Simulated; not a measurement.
# YPd3, PBE: a self-consistent calculation at fixed positions

Program: an electronic-structure code (development build), plane waves with its own PAW datasets. The cell is strained, with displaced atoms. It was generated, and needn't be a real material.

## Input

Lengths are in Å, energies in eV and positions fractional. Keys for the starting density, mixing and convergence are left out.

```yaml
crystal:
  lattice:
    - [4.141759, 0.022518, -0.076732]
    - [0.022518, 4.015428, 0.033921]
    - [-0.076732, 0.033921, 3.961805]
  atoms:
    - { symbol: "Y", position: [0.000451, 0.007288, 0.986018] }
    - { symbol: Pd, position: [0.010391, 0.478627, 0.50047] }
    - { symbol: Pd, position: [0.526781, 0.991551, 0.482611] }
    - { symbol: Pd, position: [0.522707, 0.480957, 0.994122] }
kpoints:
  mp_grid: { grid: [4, 5, 5], shift: [0.5, 0.5, 0.0] }
magnetization:
  spin_polarized: false
scf:
  occupations: { method: fermi_dirac }
  lower_state_search: "off"
hamiltonian:
  pseudopotentials: { kind: paw }
  xc: pbe
basis:
  ecutwfc: 420
```

## Result

- Free energy: -24770.3912 eV per cell, -6192.5978 eV per atom (its zero depends on the PAW datasets)
- Energy extrapolated to zero smearing: -24770.3584 eV per cell
- Valence electrons: 65
- k-points at the start of the run: 50
- Spin: not polarised

Electrons near each atom are the smooth valence density's integral over a sphere (radii in Å: Y 1.40, Pd 1.40). The spheres may overlap, only waves up to 11 Å⁻¹ are summed, and the values aren't ionic charges.

| Atom | Electrons |
|---|---|
| Y 1 | 9.17 |
| Pd 2 | 17.44 |
| Pd 3 | 17.42 |
| Pd 4 | 17.42 |

Long-wave Fourier components of the smooth valence density, as its integral over the cell times exp(-iG·r), in electrons:

| h k l | d, Å | Re | Im |
|---|---|---|---|
| 1 0 0 | 4.139 | -6.75 | 3.47 |
| 0 1 0 | 4.015 | -6.84 | -3.15 |
| 0 0 1 | 3.959 | -6.97 | -0.35 |
| 1 0 -1 | 2.917 | -6.54 | -0.84 |
| 1 1 0 | 2.899 | -6.18 | 0.01 |
| 1 -1 0 | 2.865 | -6.13 | 2.01 |
| 0 1 1 | 2.844 | -6.02 | -1.88 |
| 1 0 1 | 2.808 | -6.12 | 1.69 |
| 0 1 -1 | 2.795 | -6.24 | 0.57 |
| 1 -1 -1 | 2.365 | 30.4 | -7.71 |
| 1 1 -1 | 2.355 | 31.0 | -2.45 |
| 1 1 1 | 2.323 | 30.8 | 0.81 |
| 1 -1 1 | 2.280 | 29.6 | -4.30 |
| 2 0 0 | 2.070 | 25.5 | -5.79 |

This state isn't known to be the ground state.
